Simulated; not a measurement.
# EuIn2As2, a composed functional: a self-consistent calculation at fixed positions

Program: an electronic-structure code (development build), plane waves with its own PAW datasets. The cell is strained, with displaced atoms. It was generated, and needn't be a real material.

## Input

Lengths are in Å, energies in eV and positions fractional. Keys for the starting density, mixing and convergence are left out.

```yaml
crystal:
  lattice:
    - [2.127329, 3.669292, -0.008668]
    - [-2.132637, 3.672356, -0.005254]
    - [-0.005361, -2.464005, 8.905128]
  atoms:
    - { symbol: Eu, position: [0.516462, 0.509233, 0.481181], spin: 7.0 }
    - { symbol: In, position: [0.667183, 0.712076, 0.145427] }
    - { symbol: In, position: [0.282011, 0.384795, 0.891357] }
    - { symbol: As, position: [0.054351, 0.100254, 0.246962] }
    - { symbol: As, position: [0.932019, 0.929915, 0.726628] }
kpoints:
  mp_grid: { grid: [3, 3, 1], shift: [0, 0, 0] }
magnetization:
  spin_polarized: true
scf:
  occupations: { method: methfessel_paxton, width: 0.0816 }
hamiltonian:
  pseudopotentials: { kind: paw }
  xc: { exchange: pbe, correlation: pbe, exx: { coeff: 0.061 } }
basis:
  ecutwfc: 420
```

## Result

The hybrid ran on the mesh above. Its free energy and density were then corrected to a 5×5×2 mesh, by adding the change that a PBE run showed between the two meshes.

- Free energy: -29678.5787 eV per cell, -5935.7157 eV per atom (its zero depends on the PAW datasets)
- Valence electrons: 73
- k-points at the start of the run: 5
- Spin: collinear
- Total spin moment of the cell: about 7.0 μB

Electrons near each atom are the smooth valence density's integral over a sphere (radii in Å: Eu 1.40, In 1.40, As 1.40). The spheres may overlap, only waves up to 11 Å⁻¹ are summed, and the values aren't ionic charges. The spin moments are the program's own, from other spheres that don't overlap.

| Atom | Electrons | Spin moment, μB |
|---|---|---|
| Eu 1 | 14.76 | 6.81 |
| In 2 | 11.53 | 0.03 |
| In 3 | 11.36 | 0.02 |
| As 4 | 14.20 | -0.02 |
| As 5 | 13.98 | 0.01 |

Long-wave Fourier components of the smooth valence density, as the integral over the cell of the density times exp(-iG·r), in electrons:

| h k l | d, Å | Re | Im |
|---|---|---|---|
| 0 0 1 | 8.900 | -0.62 | -3.85 |
| 0 0 2 | 4.450 | -12.3 | -0.95 |
| 0 1 0 | 3.652 | -0.46 | 1.50 |
| 1 0 0 | 3.646 | 3.68 | 1.07 |
| 1 1 -1 | 3.639 | 8.43 | 0.76 |
| 0 1 -1 | 3.554 | 4.43 | -0.58 |
| 1 0 -1 | 3.553 | 2.62 | -6.96 |
| 1 1 0 | 3.536 | 14.0 | -0.98 |
| 0 1 1 | 3.227 | 2.01 | -0.89 |
| 1 1 -2 | 3.222 | 7.78 | 0.33 |
| 1 0 1 | 3.220 | 7.93 | -0.73 |
| 1 0 -2 | 3.036 | -41.8 | 0.30 |
| 0 1 -2 | 3.035 | -40.3 | 8.60 |
| 1 1 1 | 3.020 | -41.2 | 3.75 |

This state isn't known to be the ground state. The atoms' spin moments are those before the correction to the finer mesh.
